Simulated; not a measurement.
# Fe4C4O12, PBE +U: a self-consistent calculation at fixed positions

Program: an electronic-structure code (development build), plane waves with its own PAW datasets. The cell matches entry 9015606 of the Crystallography Open Database, at 0.994 times its volume per atom.

## Input

Lengths are in Å, energies in eV and positions fractional. Keys for the starting density, mixing and convergence are left out.

```yaml
crystal:
  lattice:
    - [4.34614199, 2.50924583, 8.37626806]
    - [-2.17307099, 1.25462291, 4.18813403]
    - [0.0, -2.50924583, 4.18813403]
  atoms:
    - { symbol: Fe, position: [0.0, 0.0, 0.0] }
    - { symbol: Fe, position: [0.5, 0.0, 0.0] }
    - { symbol: Fe, position: [0.25, 0.5, 0.5] }
    - { symbol: Fe, position: [0.75, 0.5, 0.5] }
    - { symbol: C, position: [0.125, 0.25, 0.25] }
    - { symbol: C, position: [0.625, 0.25, 0.25] }
    - { symbol: C, position: [0.375, 0.75, 0.75] }
    - { symbol: C, position: [0.875, 0.75, 0.75] }
    - { symbol: O, position: [0.2695, 0.961, 0.25] }
    - { symbol: O, position: [0.7695, 0.961, 0.25] }
    - { symbol: O, position: [0.125, 0.539, 0.961] }
    - { symbol: O, position: [0.625, 0.539, 0.961] }
    - { symbol: O, position: [0.4805, 0.25, 0.539] }
    - { symbol: O, position: [0.9805, 0.25, 0.539] }
    - { symbol: O, position: [0.2305, 0.039, 0.75] }
    - { symbol: O, position: [0.7305, 0.039, 0.75] }
    - { symbol: O, position: [0.375, 0.461, 0.039] }
    - { symbol: O, position: [0.875, 0.461, 0.039] }
    - { symbol: O, position: [0.0195, 0.75, 0.461] }
    - { symbol: O, position: [0.5195, 0.75, 0.461] }
kpoints:
  mp_grid: { grid: [3, 5, 5], shift: [0.0, 0.5, 0.5] }
magnetization:
  spin_polarized: true
scf:
  occupations: { method: fermi_dirac }
hamiltonian:
  pseudopotentials: { kind: paw }
  xc: pbe
  hubbard:
    projectors: all-electron-ortho-atomic
    sites: [{ species: Fe, l: d, u_eff: 1.15 }]
basis:
  ecutwfc: 420
```

## Result

- Free energy: -25719.1997 eV per cell, -1285.9600 eV per atom (its zero depends on the PAW datasets)
- Energy extrapolated to zero smearing: -25719.1988 eV per cell
- Valence electrons: 152
- k-points at the start of the run: 24
- Spin: collinear, with every site's spin moment under 0.01 μB

Electrons near each atom are the smooth valence density's integral over a sphere (radii in Å: Fe 1.40, C 1.06, O 0.95). The spheres may overlap, only waves up to 11 Å⁻¹ are summed, and the values aren't ionic charges.

| Atom | Electrons |
|---|---|
| Fe 1 | 17.56 |
| Fe 2 | 17.56 |
| Fe 3 | 17.56 |
| Fe 4 | 17.56 |
| C 5 | 6.39 |
| C 6 | 6.39 |
| C 7 | 6.39 |
| C 8 | 6.39 |
| O 9 | 6.15 |
| O 10 | 6.15 |
| O 11 | 6.15 |
| O 12 | 6.15 |
| O 13 | 6.15 |
| O 14 | 6.15 |
| O 15 | 6.15 |
| O 16 | 6.15 |
| O 17 | 6.15 |
| O 18 | 6.15 |
| O 19 | 6.15 |
| O 20 | 6.15 |

Long-wave Fourier components of the smooth valence density, as its integral over the cell times exp(-iG·r), in electrons:

| h k l | d, Å | Re | Im |
|---|---|---|---|
| 0 1 1 | 3.229 | 29.3 | 0.00 |
| 2 1 0 | 3.229 | 29.3 | 0.00 |
| 2 0 1 | 3.229 | 29.3 | 0.00 |
| 4 1 1 | 2.412 | 53.7 | 0.00 |
| 2 2 1 | 2.412 | 53.7 | 0.00 |
| 2 1 2 | 2.412 | 53.7 | 0.00 |
| 2 -1 0 | 2.173 | 23.3 | 0.00 |
| 2 0 -1 | 2.173 | 23.3 | 0.00 |
| 0 1 -1 | 2.173 | 23.3 | 0.00 |
| 4 2 2 | 2.094 | -8.32 | 0.00 |
| 4 0 1 | 1.929 | -28.0 | 0.00 |
| 4 1 0 | 1.929 | 28.0 | 0.00 |
| 0 2 1 | 1.929 | 28.0 | 0.00 |
| 0 1 2 | 1.929 | -28.0 | 0.00 |

This state isn't known to be the ground state.
